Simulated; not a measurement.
# Sn2F4N4H8, PBE: a self-consistent calculation at fixed positions

Program: an electronic-structure code (development build), plane waves with its own PAW datasets. The cell is a slab in vacuum. It was generated, and needn't be a real material.

## Input

Lengths are in Å, energies in eV and positions fractional. Keys for the starting density, mixing and convergence are left out.

```yaml
crystal:
  lattice:
    - [3.236698, 0.0, 0.0]
    - [-1.68868, 8.333541, 0.0]
    - [0.0, 0.0, 21.1044949]
  atoms:
    - { symbol: Sn, position: [0.043453, 0.077313, 0.37763884] }
    - { symbol: Sn, position: [0.264215, 0.56085, 0.5272719] }
    - { symbol: F, position: [0.927303, 0.852858, 0.38342432] }
    - { symbol: F, position: [0.180444, 0.321681, 0.52698374] }
    - { symbol: F, position: [0.144839, 0.330341, 0.37202338] }
    - { symbol: F, position: [0.347253, 0.80331, 0.53310927] }
    - { symbol: "N", position: [0.784409, 0.554197, 0.46253167] }
    - { symbol: "N", position: [0.973922, 0.025335, 0.6102538] }
    - { symbol: "N", position: [0.523189, 0.074499, 0.44830424] }
    - { symbol: "N", position: [0.727534, 0.54741, 0.59461273] }
    - { symbol: H, position: [0.693737, 0.460315, 0.43194397] }
    - { symbol: H, position: [0.92631, 0.931363, 0.58090254] }
    - { symbol: H, position: [0.596218, 0.180992, 0.48146299] }
    - { symbol: H, position: [0.794635, 0.645189, 0.62797662] }
    - { symbol: H, position: [0.800037, 0.657802, 0.43655528] }
    - { symbol: H, position: [0.04016, 0.133337, 0.58779914] }
    - { symbol: H, position: [0.443351, 0.990974, 0.47471646] }
    - { symbol: H, position: [0.690109, 0.451055, 0.62018682] }
kpoints:
  mp_grid: { grid: [6, 2, 1], shift: [0.5, 0.0, 0.0] }
magnetization:
  spin_polarized: false
scf:
  occupations: { method: fermi_dirac }
hamiltonian:
  pseudopotentials: { kind: paw }
  xc: pbe
basis:
  ecutwfc: 420
```

## Result

- Free energy: -16944.9749 eV per cell, -941.3875 eV per atom (its zero depends on the PAW datasets)
- Energy extrapolated to zero smearing: -16944.9287 eV per cell
- Valence electrons: 84
- k-points at the start of the run: 6
- Spin: not polarised

Electrons near each atom are the smooth valence density's integral over a sphere (radii in Å: Sn 1.40, F 0.96, N 1.02, H 0.66). The spheres may overlap, only waves up to 11 Å⁻¹ are summed, and the values aren't ionic charges.

| Atom | Electrons |
|---|---|
| Sn 1 | 12.50 |
| Sn 2 | 12.73 |
| F 3 | 6.74 |
| F 4 | 6.72 |
| F 5 | 6.63 |
| F 6 | 6.70 |
| N 7 | 5.37 |
| N 8 | 4.97 |
| N 9 | 5.33 |
| N 10 | 5.36 |
| H 11 | 0.93 |
| H 12 | 1.00 |
| H 13 | 0.76 |
| H 14 | 0.85 |
| H 15 | 0.93 |
| H 16 | 0.96 |
| H 17 | 1.21 |
| H 18 | 1.05 |

Long-wave Fourier components of the smooth valence density, as its integral over the cell times exp(-iG·r), in electrons:

| h k l | d, Å | Re | Im |
|---|---|---|---|
| 0 0 1 | 21.105 | -71.5 | -9.78 |
| 0 0 2 | 10.552 | 41.0 | 11.6 |
| 0 1 0 | 8.334 | -0.54 | -1.46 |
| 0 1 1 | 7.751 | -2.78 | -9.96 |
| 0 1 -1 | 7.751 | 10.1 | 9.15 |
| 0 0 3 | 7.035 | -8.62 | -3.39 |
| 0 1 2 | 6.540 | -1.57 | 19.2 |
| 0 1 -2 | 6.540 | -20.1 | -10.2 |
| 0 1 3 | 5.376 | 9.82 | -21.4 |
| 0 1 -3 | 5.376 | 24.8 | 6.09 |
| 0 0 4 | 5.276 | -10.6 | -10.2 |
| 0 1 4 | 4.458 | -15.8 | 15.8 |
| 0 1 -4 | 4.458 | -22.0 | -1.15 |
| 0 0 5 | 4.221 | 11.6 | 21.1 |

This state isn't known to be the ground state.
